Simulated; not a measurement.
# CuZr2Sb3, r2SCAN0: a self-consistent calculation at fixed positions

Program: an electronic-structure code (development build), plane waves with its own PAW datasets. The cell matches entry 1526689 of the Crystallography Open Database, at 0.978 times its volume per atom.

## Input

Lengths are in Å, energies in eV and positions fractional. Keys for the starting density, mixing and convergence are left out.

```yaml
crystal:
  lattice:
    - [3.910948, 0.0, 0.0]
    - [0.0, 3.910948, 0.0]
    - [0.0, 0.0, 8.632095]
  atoms:
    - { symbol: Cu, position: [0.0, 0.0, 0.0], spin: 1.0 }
    - { symbol: Zr, position: [0.0, 0.5, 0.7365] }
    - { symbol: Zr, position: [0.5, 0.0, 0.2635] }
    - { symbol: Sb, position: [0.5, 0.5, 0.0] }
    - { symbol: Sb, position: [0.0, 0.5, 0.3835] }
    - { symbol: Sb, position: [0.5, 0.0, 0.6165] }
kpoints:
  mp_grid: { grid: [3, 3, 1], shift: [0, 0, 0] }
magnetization:
  spin_polarized: true
scf:
  occupations: { method: fermi_dirac }
hamiltonian:
  pseudopotentials: { kind: paw }
  xc: r2scan0
basis:
  ecutwfc: 500
```

## Result

The hybrid ran on the mesh above. Its free energy and density were then corrected to a 5×5×2 mesh, by adding the change that an r2SCAN run showed between the two meshes.

- Free energy: -34518.4779 eV per cell, -5753.0797 eV per atom (its zero depends on the PAW datasets)
- Valence electrons: 88
- Spin: collinear
- Total spin moment of the cell: about 0.7 μB

Electrons near each atom are the smooth valence density's integral over a sphere (radii in Å: Cu 1.40, Zr 1.40, Sb 1.40). The spheres may overlap, only waves up to 11 Å⁻¹ are summed, and the values aren't ionic charges. The spin moments are the program's own, from other spheres that don't overlap.

| Atom | Electrons | Spin moment, μB |
|---|---|---|
| Cu 1 | 18.53 | 0.13 |
| Zr 2 | 9.94 | 0.05 |
| Zr 3 | 9.94 | 0.15 |
| Sb 4 | 13.25 | 0.08 |
| Sb 5 | 13.26 | -0.01 |
| Sb 6 | 13.26 | -0.01 |

Long-wave Fourier components of the smooth valence density, as its integral over the cell times exp(-iG·r), in electrons:

| h k l | d, Å | Re | Im |
|---|---|---|---|
| 0 0 1 | 8.632 | 9.68 | 0.00 |
| 0 0 2 | 4.316 | 14.2 | 0.00 |
| 0 1 0 | 3.911 | 5.31 | 0.00 |
| 1 0 0 | 3.911 | 5.34 | 0.00 |
| 0 1 1 | 3.562 | 5.51 | -0.36 |
| 0 1 -1 | 3.562 | 5.51 | 0.36 |
| 1 0 1 | 3.562 | 5.52 | 0.34 |
| 1 0 -1 | 3.562 | 5.52 | -0.34 |
| 0 1 2 | 2.898 | 5.80 | -15.3 |
| 0 1 -2 | 2.898 | 5.80 | 15.3 |
| 1 0 2 | 2.898 | 5.81 | 15.3 |
| 1 0 -2 | 2.898 | 5.81 | -15.3 |
| 0 0 3 | 2.877 | 35.9 | 0.00 |
| 1 1 0 | 2.765 | -4.66 | 0.00 |

This state isn't known to be the ground state.
